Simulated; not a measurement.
# K2La2O4, PBE: a self-consistent calculation at fixed positions

Program: an electronic-structure code (development build), plane waves with its own PAW datasets. The cell is a known structure type with other elements put in, at an estimated volume, with no exact symmetry. It was generated, and needn't be a real material.

## Input

Lengths are in Å, energies in eV and positions fractional. Keys for the starting density, mixing and convergence are left out.

```yaml
crystal:
  lattice:
    - [5.31067401, 3.09630543, -0.06657335]
    - [-1.77910039, 3.11167955, 0.04569293]
    - [1.67560759, 1.06640944, 6.04843572]
  atoms:
    - { symbol: K, position: [0.007645, 0.984887, 0.991686] }
    - { symbol: K, position: [0.505486, 0.477969, 0.978327] }
    - { symbol: La, position: [0.97991, 0.51729, 0.505337] }
    - { symbol: La, position: [0.52059, 0.990091, 0.510002] }
    - { symbol: O, position: [0.262471, 0.56294, 0.681149] }
    - { symbol: O, position: [0.760509, 0.016444, 0.725377] }
    - { symbol: O, position: [0.219051, 0.953271, 0.291738] }
    - { symbol: O, position: [0.727267, 0.515918, 0.280752] }
kpoints:
  mp_grid: { grid: [3, 5, 3], shift: [0.5, 0.0, 0.5] }
magnetization:
  spin_polarized: false
scf:
  occupations: { method: fermi_dirac }
  lower_state_search: "off"
hamiltonian:
  pseudopotentials: { kind: paw }
  xc: pbe
basis:
  ecutwfc: 420
```

## Result

- Free energy: -17855.1355 eV per cell, -2231.8919 eV per atom (its zero depends on the PAW datasets)
- Energy extrapolated to zero smearing: -17855.1355 eV per cell
- Valence electrons: 64
- k-points at the start of the run: 23
- Spin: not polarised

Electrons near each atom are the smooth valence density's integral over a sphere (radii in Å: K 1.40, La 1.40, O 0.95). The spheres may overlap, only waves up to 11 Å⁻¹ are summed, and the values aren't ionic charges.

| Atom | Electrons |
|---|---|
| K 1 | 7.95 |
| K 2 | 7.95 |
| La 3 | 8.45 |
| La 4 | 8.46 |
| O 5 | 5.70 |
| O 6 | 5.72 |
| O 7 | 5.63 |
| O 8 | 5.67 |

Long-wave Fourier components of the smooth valence density, as the integral over the cell of the density times exp(-iG·r), in electrons:

| h k l | d, Å | Re | Im |
|---|---|---|---|
| 0 0 1 | 6.068 | -7.45 | 1.84 |
| 1 0 0 | 5.862 | 0.23 | 1.99 |
| 1 0 1 | 5.043 | -0.42 | -1.20 |
| 1 0 -1 | 3.696 | 0.43 | 1.12 |
| 0 1 0 | 3.583 | 0.24 | 4.08 |
| 0 1 1 | 3.121 | 1.56 | -1.45 |
| 1 0 2 | 3.103 | -1.54 | -0.92 |
| 1 1 0 | 3.058 | 7.23 | 0.97 |
| 1 -1 0 | 3.057 | 1.01 | -1.86 |
| 0 1 -1 | 3.052 | 0.24 | -2.68 |
| 0 0 2 | 3.034 | 2.63 | 0.20 |
| 2 0 1 | 3.019 | 2.62 | 0.64 |
| 1 1 1 | 2.951 | -0.27 | 1.03 |
| 2 0 0 | 2.931 | 0.01 | -2.53 |

This state isn't known to be the ground state.
